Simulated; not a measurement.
# Mo2P2, PBE0: a self-consistent calculation at fixed positions

Program: an electronic-structure code (development build), plane waves with its own PAW datasets. The cell is a known structure type with other elements put in, at an estimated volume. It was generated, and needn't be a real material.

## Input

Lengths are in Å, energies in eV and positions fractional. Keys for the starting density, mixing and convergence are left out.

```yaml
crystal:
  lattice:
    - [1.621016, 2.807681, 0.0]
    - [-1.621016, 2.807681, 0.0]
    - [0.0, 0.0, 6.341333]
  atoms:
    - { symbol: Mo, position: [0.0, 0.0, 0.0] }
    - { symbol: Mo, position: [0.0, 0.0, 0.5] }
    - { symbol: P, position: [0.33333, 0.33334, 0.25] }
    - { symbol: P, position: [0.66666, 0.66667, 0.75] }
kpoints:
  mp_grid: { grid: [4, 4, 2], shift: [0, 0, 0] }
magnetization:
  spin_polarized: false
scf:
  occupations: { method: fermi_dirac }
hamiltonian:
  pseudopotentials: { kind: paw }
  xc: pbe0
basis:
  ecutwfc: 420
```

## Result

The hybrid ran on the mesh above. Its free energy and density were then corrected to a 6×6×3 mesh, by adding the change that a PBE run showed between the two meshes.

- Free energy: -11430.3302 eV per cell, -2857.5826 eV per atom (its zero depends on the PAW datasets)
- Valence electrons: 38
- k-points at the start of the run: 8
- Spin: not polarised

Electrons near each atom are the smooth valence density's integral over a sphere (radii in Å: Mo 1.40, P 1.39). The spheres may overlap, only waves up to 11 Å⁻¹ are summed, and the values aren't ionic charges.

| Atom | Electrons |
|---|---|
| Mo 1 | 12.95 |
| Mo 2 | 12.95 |
| P 3 | 5.18 |
| P 4 | 5.18 |

Long-wave Fourier components of the smooth valence density, as its integral over the cell times exp(-iG·r), in electrons:

| h k l | d, Å | Re | Im |
|---|---|---|---|
| 0 0 2 | 3.171 | 12.3 | 0.00 |
| 1 1 0 | 2.808 | 12.8 | 0.00 |
| 0 1 0 | 2.808 | 12.8 | 0.00 |
| 1 0 0 | 2.808 | 12.8 | 0.00 |
| 1 1 1 | 2.567 | 1.97 | 0.00 |
| 1 1 -1 | 2.567 | -1.97 | 0.00 |
| 0 1 1 | 2.567 | -1.97 | 0.00 |
| 0 1 -1 | 2.567 | 1.97 | 0.00 |
| 1 0 1 | 2.567 | -1.97 | 0.00 |
| 1 0 -1 | 2.567 | 1.97 | 0.00 |
| 1 1 2 | 2.102 | 9.86 | 0.00 |
| 1 1 -2 | 2.102 | 9.86 | 0.00 |
| 0 1 2 | 2.102 | 9.86 | 0.00 |
| 0 1 -2 | 2.102 | 9.86 | 0.00 |

This state isn't known to be the ground state.
